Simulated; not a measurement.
# Tb2B2Pd6, PBE: a self-consistent calculation at fixed positions

Program: an electronic-structure code (development build), plane waves with its own PAW datasets. The cell is strained, with displaced atoms. It was generated, and needn't be a real material.

## Input

Lengths are in Å, energies in eV and positions fractional. Keys for the starting density, mixing and convergence are left out.

```yaml
crystal:
  lattice:
    - [8.227269, 0.003478, 0.017101]
    - [0.001739, 4.130246, 0.002074]
    - [0.00855, 0.002074, 4.134718]
  atoms:
    - { symbol: Tb, position: [0.998065, 0.986597, 0.987417] }
    - { symbol: Tb, position: [0.507554, 0.997254, 0.004997] }
    - { symbol: B, position: [0.252754, 0.521539, 0.518163] }
    - { symbol: B, position: [0.750316, 0.518399, 0.49399] }
    - { symbol: Pd, position: [0.006051, 0.487278, 0.492282] }
    - { symbol: Pd, position: [0.499289, 0.461605, 0.494252] }
    - { symbol: Pd, position: [0.25109, 0.011667, 0.495395] }
    - { symbol: Pd, position: [0.742456, 0.011635, 0.508826] }
    - { symbol: Pd, position: [0.248875, 0.49848, 0.000213] }
    - { symbol: Pd, position: [0.751272, 0.507914, 0.998221] }
kpoints:
  mp_grid: { grid: [3, 4, 4], shift: [0.0, 0.5, 0.0] }
magnetization:
  spin_polarized: false
scf:
  occupations: { method: fermi_dirac }
  lower_state_search: "off"
hamiltonian:
  pseudopotentials: { kind: paw }
  xc: pbe
basis:
  ecutwfc: 420
```

## Result

- Free energy: -62030.3350 eV per cell, -6203.0335 eV per atom (its zero depends on the PAW datasets)
- Energy extrapolated to zero smearing: -62029.4288 eV per cell
- Valence electrons: 152
- k-points at the start of the run: 24
- Spin: not polarised

Electrons near each atom are the smooth valence density's integral over a sphere (radii in Å: Tb 1.40, B 1.15, Pd 1.40). The spheres may overlap, only waves up to 11 Å⁻¹ are summed, and the values aren't ionic charges.

| Atom | Electrons |
|---|---|
| Tb 1 | 17.05 |
| Tb 2 | 17.08 |
| B 3 | 3.55 |
| B 4 | 3.45 |
| Pd 5 | 17.69 |
| Pd 6 | 17.73 |
| Pd 7 | 17.70 |
| Pd 8 | 17.73 |
| Pd 9 | 17.69 |
| Pd 10 | 17.71 |

Long-wave Fourier components of the smooth valence density, as its integral over the cell times exp(-iG·r), in electrons:

| h k l | d, Å | Re | Im |
|---|---|---|---|
| 1 0 0 | 8.227 | -0.70 | 0.31 |
| 0 0 1 | 4.135 | -3.74 | 0.16 |
| 0 1 0 | 4.130 | -3.38 | -4.06 |
| 2 0 0 | 4.114 | -3.78 | -3.00 |
| 1 0 1 | 3.700 | -0.08 | 2.68 |
| 1 1 0 | 3.692 | -2.12 | 4.45 |
| 1 -1 0 | 3.690 | -0.44 | -1.73 |
| 1 0 -1 | 3.688 | 1.98 | 0.10 |
| 0 1 1 | 2.924 | 2.03 | 8.14 |
| 2 0 1 | 2.922 | 2.48 | -0.10 |
| 0 1 -1 | 2.921 | 2.45 | 4.99 |
| 2 1 0 | 2.916 | 2.87 | -2.67 |
| 2 -1 0 | 2.913 | 3.14 | 0.59 |
| 2 0 -1 | 2.910 | 2.54 | 1.79 |

This state isn't known to be the ground state.
